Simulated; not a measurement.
# Ba4Ni4Cl12, a composed functional +U: a self-consistent calculation at fixed positions

Program: an electronic-structure code (development build), plane waves with its own PAW datasets. The cell is a crystal's, with a point defect. It was generated, and needn't be a real material.

## Input

Lengths are in Å, energies in eV and positions fractional. Keys for the starting density, mixing and convergence are left out.

```yaml
crystal:
  lattice:
    - [6.870466, -0.031618, -0.176827]
    - [-3.462615, 5.733348, -0.035565]
    - [-0.278413, -0.225401, 10.392007]
  atoms:
    - { symbol: Ba, position: [0.332319, 0.635987, 0.13332] }
    - { symbol: Ba, position: [0.338887, 0.633854, 0.646733] }
    - { symbol: Ba, position: [0.661423, 0.334622, 0.370783] }
    - { symbol: Ba, position: [0.642554, 0.365092, 0.878125] }
    - { symbol: Ni, position: [0.997999, 0.030423, 0.493781], spin: -3.0 }
    - { symbol: Ni, position: [0.010526, 0.984147, 0.975438], spin: 3.0 }
    - { symbol: Cl, position: [0.013335, 0.00449, 0.251323] }
    - { symbol: Ni, position: [0.008655, 0.015306, 0.748477], spin: -3.0 }
    - { symbol: Cl, position: [0.214102, 0.355983, 0.350095] }
    - { symbol: Cl, position: [0.211513, 0.354589, 0.870089] }
    - { symbol: Ni, position: [0.71391, 0.860289, 0.393883], spin: -3.0 }
    - { symbol: Cl, position: [0.645166, 0.800179, 0.877475] }
    - { symbol: Cl, position: [0.170408, 0.837931, 0.352385] }
    - { symbol: Cl, position: [0.158453, 0.849272, 0.901916] }
    - { symbol: Cl, position: [0.822102, 0.685338, 0.104749] }
    - { symbol: Cl, position: [0.834495, 0.657064, 0.624841] }
    - { symbol: Cl, position: [0.356694, 0.210967, 0.108462] }
    - { symbol: Cl, position: [0.33279, 0.176165, 0.634701] }
    - { symbol: Cl, position: [0.837033, 0.181693, 0.125689] }
    - { symbol: Cl, position: [0.835863, 0.175738, 0.625981] }
kpoints:
  mp_grid: { grid: [3, 3, 2], shift: [0.5, 0.0, 0.5] }
magnetization:
  spin_polarized: true
scf:
  occupations: { method: fermi_dirac }
  lower_state_search: "off"
hamiltonian:
  pseudopotentials: { kind: paw }
  xc:
    exchange: { pbe: { weight: 1.0, kappa: 0.857, mu: 0.1395 } }
    correlation: { pbe: { weight: 1.0, beta: 0.0331 } }
  hubbard:
    projectors: all-electron-ortho-atomic
    sites: [{ species: Ni, l: d, u_eff: 1.88 }]
basis:
  ecutwfc: 420
```

## Result

- Free energy: -59639.7903 eV per cell, -2981.9895 eV per atom (its zero depends on the PAW datasets)
- Valence electrons: 196
- Spin: collinear
- Total spin moment of the cell: about -1.5 μB

Electrons near each atom are the smooth valence density's integral over a sphere (radii in Å: Ba 1.40, Ni 1.38, Cl 1.28). The spheres may overlap, only waves up to 11 Å⁻¹ are summed, and the values aren't ionic charges. The spin moments are the program's own, from other spheres that don't overlap.

| Atom | Electrons | Spin moment, μB |
|---|---|---|
| Ba 1 | 7.38 | 0.00 |
| Ba 2 | 7.37 | 0.00 |
| Ba 3 | 7.33 | 0.01 |
| Ba 4 | 7.40 | 0.00 |
| Ni 5 | 18.20 | -0.52 |
| Ni 6 | 18.49 | 0.73 |
| Cl 7 | 6.58 | -0.15 |
| Ni 8 | 17.86 | -0.83 |
| Cl 9 | 6.36 | -0.02 |
| Cl 10 | 6.40 | -0.01 |
| Ni 11 | 17.93 | -0.48 |
| Cl 12 | 6.37 | 0.01 |
| Cl 13 | 6.33 | -0.08 |
| Cl 14 | 6.71 | 0.03 |
| Cl 15 | 6.40 | 0.03 |
| Cl 16 | 6.28 | -0.03 |
| Cl 17 | 6.36 | 0.01 |
| Cl 18 | 6.36 | -0.02 |
| Cl 19 | 6.26 | -0.02 |
| Cl 20 | 6.32 | -0.02 |

Long-wave Fourier components of the smooth valence density, as its integral over the cell times exp(-iG·r), in electrons:

| h k l | d, Å | Re | Im |
|---|---|---|---|
| 0 0 1 | 10.374 | -5.14 | 6.26 |
| 1 -1 0 | 5.912 | 68.6 | 8.44 |
| 1 0 0 | 5.855 | 46.0 | 7.21 |
| 0 1 0 | 5.713 | 52.3 | 3.63 |
| 1 0 -1 | 5.253 | -7.42 | -24.1 |
| 1 -1 -1 | 5.188 | -8.19 | -25.1 |
| 0 0 2 | 5.187 | 11.4 | 16.0 |
| 0 1 -1 | 5.100 | -13.1 | -7.11 |
| 1 -1 1 | 5.087 | 2.37 | -3.52 |
| 1 0 1 | 4.958 | 6.37 | -0.07 |
| 0 1 1 | 4.915 | -2.73 | 6.02 |
| 1 0 -2 | 4.019 | 19.4 | 6.81 |
| 1 -1 -2 | 3.944 | 15.0 | -15.1 |
| 0 1 -2 | 3.927 | 23.9 | -9.61 |

This state isn't known to be the ground state.
